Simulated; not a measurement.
# Cr7BeAs4, PBE: a self-consistent calculation at fixed positions

Program: an electronic-structure code (development build), plane waves with its own PAW datasets. The cell is a crystal's, with a point defect. It was generated, and needn't be a real material.

## Input

Lengths are in Å, energies in eV and positions fractional. Keys for the starting density, mixing and convergence are left out.

```yaml
crystal:
  lattice:
    - [6.579908, -0.089428, -0.153215]
    - [-0.044714, 3.5521, -0.003162]
    - [-0.135282, -0.005583, 6.339157]
  atoms:
    - { symbol: Cr, position: [0.028939, 0.018519, 0.023593] }
    - { symbol: Cr, position: [0.492268, 0.012475, 0.970343] }
    - { symbol: Be, position: [0.261782, 0.486621, 0.02117] }
    - { symbol: Cr, position: [0.751607, 0.502098, 0.010012] }
    - { symbol: Cr, position: [0.260126, 0.018556, 0.699435] }
    - { symbol: Cr, position: [0.757241, 0.989454, 0.67776] }
    - { symbol: Cr, position: [0.007584, 0.536611, 0.335135] }
    - { symbol: Cr, position: [0.496845, 0.445608, 0.360236] }
    - { symbol: As, position: [0.244418, 0.990565, 0.250358] }
    - { symbol: As, position: [0.747761, 0.969279, 0.27213] }
    - { symbol: As, position: [0.021383, 0.493571, 0.72657] }
    - { symbol: As, position: [0.481879, 0.503759, 0.736599] }
kpoints:
  mp_grid: { grid: [3, 5, 3], shift: [0.0, 0.5, 0.5] }
magnetization:
  spin_polarized: false
scf:
  occupations: { method: fermi_dirac }
  lower_state_search: "off"
hamiltonian:
  pseudopotentials: { kind: paw }
  xc: pbe
basis:
  ecutwfc: 420
```

## Result

- Free energy: -43158.2261 eV per cell, -3596.5188 eV per atom (its zero depends on the PAW datasets)
- Energy extrapolated to zero smearing: -43157.9873 eV per cell
- Valence electrons: 160
- k-points at the start of the run: 23
- Spin: not polarised

Electrons near each atom are the smooth valence density's integral over a sphere (radii in Å: Cr 1.40, Be 1.31, As 1.40). The spheres may overlap, only waves up to 11 Å⁻¹ are summed, and the values aren't ionic charges.

| Atom | Electrons |
|---|---|
| Cr 1 | 14.49 |
| Cr 2 | 14.36 |
| Be 3 | 2.61 |
| Cr 4 | 14.06 |
| Cr 5 | 14.12 |
| Cr 6 | 13.57 |
| Cr 7 | 13.81 |
| Cr 8 | 13.62 |
| As 9 | 15.21 |
| As 10 | 14.75 |
| As 11 | 14.69 |
| As 12 | 15.05 |

Long-wave Fourier components of the smooth valence density, as its integral over the cell times exp(-iG·r), in electrons:

| h k l | d, Å | Re | Im |
|---|---|---|---|
| 1 0 0 | 6.574 | -0.16 | 4.04 |
| 0 0 1 | 6.334 | 10.2 | 2.17 |
| 1 0 -1 | 4.667 | -2.52 | 11.0 |
| 1 0 1 | 4.463 | 3.90 | -0.14 |
| 0 1 0 | 3.551 | 10.1 | -1.04 |
| 2 0 0 | 3.287 | 8.02 | -2.13 |
| 0 0 2 | 3.167 | -32.2 | 2.11 |
| 1 -1 0 | 3.159 | 3.20 | -12.9 |
| 0 1 -1 | 3.101 | 10.4 | 5.71 |
| 0 1 1 | 3.094 | 15.7 | -7.77 |
| 1 1 0 | 3.091 | -4.01 | -3.58 |
| 2 0 -1 | 2.972 | 7.02 | -10.2 |
| 1 0 -2 | 2.904 | -2.05 | 19.7 |
| 2 0 1 | 2.866 | -0.31 | 5.13 |

This state isn't known to be the ground state.
